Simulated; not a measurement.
# Sr2Pd4, a composed functional: a self-consistent calculation at fixed positions

Program: an electronic-structure code (development build), plane waves with its own PAW datasets. The cell matches entry 2310982 of the Crystallography Open Database, at 1.021 times its volume per atom.

## Input

Lengths are in Å, energies in eV and positions fractional. Keys for the starting density, mixing and convergence are left out.

```yaml
crystal:
  lattice:
    - [0.0, 3.939891, 3.939891]
    - [3.939891, 0.0, 3.939891]
    - [3.939891, 3.939891, 0.0]
  atoms:
    - { symbol: Sr, position: [0.0, 0.0, 0.0] }
    - { symbol: Sr, position: [0.25, 0.25, 0.25] }
    - { symbol: Pd, position: [0.625, 0.625, 0.625], spin: -1.0 }
    - { symbol: Pd, position: [0.125, 0.625, 0.625], spin: 1.0 }
    - { symbol: Pd, position: [0.625, 0.625, 0.125], spin: 1.0 }
    - { symbol: Pd, position: [0.625, 0.125, 0.625], spin: -1.0 }
kpoints:
  mp_grid: { grid: [2, 2, 2], shift: [0, 0, 0] }
magnetization:
  spin_polarized: true
scf:
  occupations: { method: fermi_dirac, width: 0.0463 }
hamiltonian:
  pseudopotentials: { kind: paw }
  xc:
    exchange: pbe
    correlation: pbe
    exx: { coeff: 0.268, omega: 0.213 }
basis:
  ecutwfc: 420
```

## Result

The hybrid ran on the mesh above. Its free energy and density were then corrected to a 4×4×4 mesh, by adding the change that a PBE run showed between the two meshes.

- Free energy: -35000.3135 eV per cell, -5833.3856 eV per atom (its zero depends on the PAW datasets)
- Valence electrons: 92
- k-points at the start of the run: 5
- Spin: collinear
- Total spin moment of the cell: about -0.2 μB

Electrons near each atom are the smooth valence density's integral over a sphere (radii in Å: Sr 1.40, Pd 1.40). The spheres may overlap, only waves up to 11 Å⁻¹ are summed, and the values aren't ionic charges. The spin moments are the program's own, from other spheres that don't overlap.

| Atom | Electrons | Spin moment, μB |
|---|---|---|
| Sr 1 | 8.07 | -0.05 |
| Sr 2 | 8.07 | -0.05 |
| Pd 3 | 17.35 | 0.01 |
| Pd 4 | 17.35 | 0.01 |
| Pd 5 | 17.35 | 0.01 |
| Pd 6 | 17.35 | 0.01 |

Long-wave Fourier components of the smooth valence density, as its integral over the cell times exp(-iG·r), in electrons:

| h k l | d, Å | Re | Im |
|---|---|---|---|
| 0 0 1 | 4.549 | -14.3 | 14.3 |
| 0 1 0 | 4.549 | -14.3 | 14.3 |
| 1 0 0 | 4.549 | -14.3 | 14.3 |
| 1 1 1 | 4.549 | -14.3 | -14.3 |
| 0 1 -1 | 2.786 | 8.31 | 0.00 |
| 1 0 -1 | 2.786 | 8.31 | 0.00 |
| 1 1 2 | 2.786 | 8.31 | 0.00 |
| 1 2 1 | 2.786 | 8.31 | 0.00 |
| 1 -1 0 | 2.786 | 8.31 | 0.00 |
| 2 1 1 | 2.786 | 8.31 | 0.00 |
| 1 1 -1 | 2.376 | 16.5 | -16.5 |
| 1 2 0 | 2.376 | 16.5 | 16.5 |
| 1 2 2 | 2.376 | 16.5 | -16.5 |
| 2 1 0 | 2.376 | 16.5 | 16.5 |

This state isn't known to be the ground state.
